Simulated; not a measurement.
# Sn2ZnNi2, r2SCAN with spin-orbit coupling: a self-consistent calculation at fixed positions

Program: an electronic-structure code (development build), plane waves with its own PAW datasets. The cell is a known structure type with other elements put in, then strained and with its atoms displaced. It was generated, and needn't be a real material.

## Input

Lengths are in Å, energies in eV and positions fractional. Keys for the starting density, mixing and convergence are left out.

```yaml
crystal:
  lattice:
    - [0.077649, 4.166443, -0.034343]
    - [4.290691, 0.077649, 0.010099]
    - [2.172636, 2.16127, -4.82599]
  atoms:
    - { symbol: Sn, position: [0.345872, 0.362131, 0.226259] }
    - { symbol: Sn, position: [0.672365, 0.66743, 0.717939] }
    - { symbol: Zn, position: [0.972859, 0.986647, 0.007219] }
    - { symbol: Ni, position: [0.753756, 0.251801, 0.512461] }
    - { symbol: Ni, position: [0.254593, 0.743898, 0.533397] }
kpoints:
  mp_grid: { grid: [5, 5, 4], shift: [0.0, 0.0, 0.0] }
magnetization:
  noncollinear: true
  spin_orbit: true
scf:
  occupations: { method: gaussian, width: 0.0383 }
hamiltonian:
  pseudopotentials: { kind: paw_fr }
  xc: r2scan
basis:
  ecutwfc: 500
```

## Result

- Free energy: -27064.7592 eV per cell, -5412.9518 eV per atom (its zero depends on the PAW datasets)
- Energy extrapolated to zero smearing: -27064.7578 eV per cell
- Valence electrons: 76
- k-points at the start of the run: 51
- Spin: spinor wavefunctions, with every site's spin moment under 0.01 μB

Electrons near each atom are the smooth valence density's integral over a sphere (radii in Å: Sn 1.40, Zn 1.40, Ni 1.38). The spheres may overlap, only waves up to 11 Å⁻¹ are summed, and the values aren't ionic charges.

| Atom | Electrons |
|---|---|
| Sn 1 | 12.59 |
| Sn 2 | 12.93 |
| Zn 3 | 10.92 |
| Ni 4 | 17.97 |
| Ni 5 | 18.00 |

Long-wave Fourier components of the smooth valence density, as its integral over the cell times exp(-iG·r), in electrons:

| h k l | d, Å | Re | Im |
|---|---|---|---|
| 0 0 1 | 4.813 | -22.0 | 4.06 |
| 0 1 0 | 3.925 | -2.60 | 1.86 |
| 0 1 1 | 3.910 | -7.60 | -0.78 |
| 1 0 1 | 3.845 | -4.96 | -1.11 |
| 1 0 0 | 3.799 | -0.84 | 2.19 |
| 1 1 1 | 3.044 | -3.59 | 6.47 |
| 1 -1 0 | 2.934 | -2.78 | 2.38 |
| 1 1 2 | 2.582 | 36.5 | -5.18 |
| 0 1 -1 | 2.576 | 21.2 | -1.76 |
| 1 1 0 | 2.563 | 26.9 | 2.42 |
| 0 1 2 | 2.563 | 18.6 | 1.41 |
| 1 0 2 | 2.562 | 12.0 | 3.93 |
| 1 -1 1 | 2.522 | 32.5 | -4.09 |
| 1 0 -1 | 2.522 | 17.4 | -1.30 |

This state isn't known to be the ground state.
